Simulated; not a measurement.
# Zn4Au2Cu2, PBEsol +U with spin-orbit coupling: a self-consistent calculation at fixed positions

Program: an electronic-structure code (development build), plane waves with its own PAW datasets. The cell matches entry 1510117 of the Crystallography Open Database, at 1.017 times its volume per atom.

## Input

Lengths are in Å, energies in eV and positions fractional. Keys for the starting density, mixing and convergence are left out.

```yaml
crystal:
  lattice:
    - [3.071879, 3.071879, 6.143758]
    - [-3.071879, 3.071879, 0.0]
    - [3.071879, 3.071879, 0.0]
  atoms:
    - { symbol: Zn, position: [0.25, 0.0, 0.25] }
    - { symbol: Zn, position: [0.75, 0.5, 0.25] }
    - { symbol: Zn, position: [0.25, 0.5, 0.75] }
    - { symbol: Zn, position: [0.75, 0.0, 0.75] }
    - { symbol: Au, position: [0.0, 0.0, 0.0] }
    - { symbol: Au, position: [0.5, 0.5, 0.0] }
    - { symbol: Cu, position: [0.0, 0.5, 0.5], spin: 1, spin_axis: [0.70711, 0.70711, 0.0] }
    - { symbol: Cu, position: [0.5, 0.0, 0.5], spin: 1, spin_axis: [0.70711, 0.70711, 0.0] }
kpoints:
  mp_grid: { grid: [3, 4, 5], shift: [0.0, 0.0, 0.5] }
magnetization:
  noncollinear: true
  spin_orbit: true
scf:
  occupations: { method: fermi_dirac }
hamiltonian:
  pseudopotentials: { kind: paw_fr }
  xc: pbesol
  hubbard:
    projectors: all-electron-ortho-atomic
    sites: [{ species: Cu, l: d, u: 7.71, j: 0.81 }]
basis:
  ecutwfc: 420
```

## Result

- Free energy: -52390.2386 eV per cell, -6548.7798 eV per atom (its zero depends on the PAW datasets)
- Energy extrapolated to zero smearing: -52390.2033 eV per cell
- Valence electrons: 124
- k-points at the start of the run: 24
- Spin: spinor wavefunctions, with every site's spin moment under 0.01 μB

Electrons near each atom are the smooth valence density's integral over a sphere (radii in Å: Zn 1.40, Au 1.40, Cu 1.40). The spheres may overlap, only waves up to 11 Å⁻¹ are summed, and the values aren't ionic charges.

| Atom | Electrons |
|---|---|
| Zn 1 | 11.36 |
| Zn 2 | 11.36 |
| Zn 3 | 11.36 |
| Zn 4 | 11.36 |
| Au 5 | 17.97 |
| Au 6 | 17.97 |
| Cu 7 | 18.57 |
| Cu 8 | 18.57 |

Eigenvalues of the Hubbard occupation matrices (spin and orbital together):

- Cu 7 3d: 0.99 0.99 0.99 0.99 0.99 0.99 0.99 0.99 0.99 0.99
- Cu 8 3d: 0.99 0.99 0.99 0.99 0.99 0.99 0.99 0.99 0.99 0.99

Long-wave Fourier components of the smooth valence density, as its integral over the cell times exp(-iG·r), in electrons:

| h k l | d, Å | Re | Im |
|---|---|---|---|
| 1 -1 0 | 3.547 | -4.65 | 0.00 |
| 2 0 1 | 3.547 | -4.65 | 0.00 |
| 0 0 1 | 3.547 | -4.63 | 0.00 |
| 1 1 0 | 3.547 | -4.65 | 0.00 |
| 1 1 1 | 3.072 | 19.3 | 0.00 |
| 1 -1 1 | 3.072 | 19.3 | 0.00 |
| 2 0 0 | 3.072 | 19.3 | 0.00 |
| 0 2 0 | 2.172 | 67.3 | 0.00 |
| 1 1 -1 | 2.172 | 67.3 | 0.00 |
| 1 -1 -1 | 2.172 | 67.3 | 0.00 |
| 3 -1 1 | 2.172 | 67.3 | 0.00 |
| 2 0 2 | 2.172 | 67.3 | 0.00 |
| 3 1 1 | 2.172 | 67.3 | 0.00 |
| 2 -2 1 | 1.852 | -9.27 | 0.00 |

This state isn't known to be the ground state.
